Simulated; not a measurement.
# Hf2Ge4, a composed functional: a self-consistent calculation at fixed positions

Program: an electronic-structure code (development build), plane waves with its own PAW datasets. The cell is strained, with displaced atoms. It was generated, and needn't be a real material.

## Input

Lengths are in Å, energies in eV and positions fractional. Keys for the starting density, mixing and convergence are left out.

```yaml
crystal:
  lattice:
    - [3.871068, -0.01988, -0.021358]
    - [1.974623, -7.530462, -0.277914]
    - [0.021159, -0.134644, -3.876039]
  atoms:
    - { symbol: Hf, position: [0.10448, 0.78538, 0.735153] }
    - { symbol: Hf, position: [0.900633, 0.20628, 0.249938] }
    - { symbol: Ge, position: [0.74403, 0.495027, 0.753867] }
    - { symbol: Ge, position: [0.246606, 0.492541, 0.242425] }
    - { symbol: Ge, position: [0.454669, 0.123378, 0.755952] }
    - { symbol: Ge, position: [0.563332, 0.881874, 0.255485] }
kpoints:
  mp_grid: { grid: [5, 3, 5], shift: [0.5, 0.0, 0.5] }
magnetization:
  spin_polarized: false
scf:
  occupations: { method: fermi_dirac }
  lower_state_search: "off"
hamiltonian:
  pseudopotentials: { kind: paw }
  xc: { exchange: r2scan, correlation: pbesol }
basis:
  ecutwfc: 500
```

## Result

- Free energy: -48725.5991 eV per cell, -8120.9332 eV per atom (its zero depends on the PAW datasets)
- Energy extrapolated to zero smearing: -48725.5725 eV per cell
- Valence electrons: 108
- k-points at the start of the run: 38
- Spin: not polarised

Electrons near each atom are the smooth valence density's integral over a sphere (radii in Å: Hf 1.40, Ge 1.40). The spheres may overlap, only waves up to 11 Å⁻¹ are summed, and the values aren't ionic charges.

| Atom | Electrons |
|---|---|
| Hf 1 | 23.89 |
| Hf 2 | 23.92 |
| Ge 3 | 13.04 |
| Ge 4 | 13.03 |
| Ge 5 | 13.14 |
| Ge 6 | 13.16 |

Long-wave Fourier components of the smooth valence density, as its integral over the cell times exp(-iG·r), in electrons:

| h k l | d, Å | Re | Im |
|---|---|---|---|
| 0 1 0 | 7.506 | 4.67 | -1.02 |
| 0 0 1 | 3.869 | -1.05 | -0.10 |
| 1 1 0 | 3.757 | 10.8 | 1.75 |
| 0 2 0 | 3.753 | -11.9 | -0.17 |
| 1 0 0 | 3.739 | 11.0 | 0.67 |
| 0 1 1 | 3.541 | -23.8 | -3.58 |
| 0 1 -1 | 3.345 | 20.7 | -1.04 |
| 1 2 0 | 3.076 | -22.2 | 0.15 |
| 1 -1 0 | 3.047 | -22.0 | 0.94 |
| 0 2 1 | 2.793 | 5.31 | -2.63 |
| 1 1 1 | 2.733 | -10.7 | 1.04 |
| 1 0 -1 | 2.699 | -8.26 | 1.74 |
| 1 0 1 | 2.679 | 5.79 | -0.75 |
| 1 1 -1 | 2.659 | 8.12 | -1.98 |

This state isn't known to be the ground state.
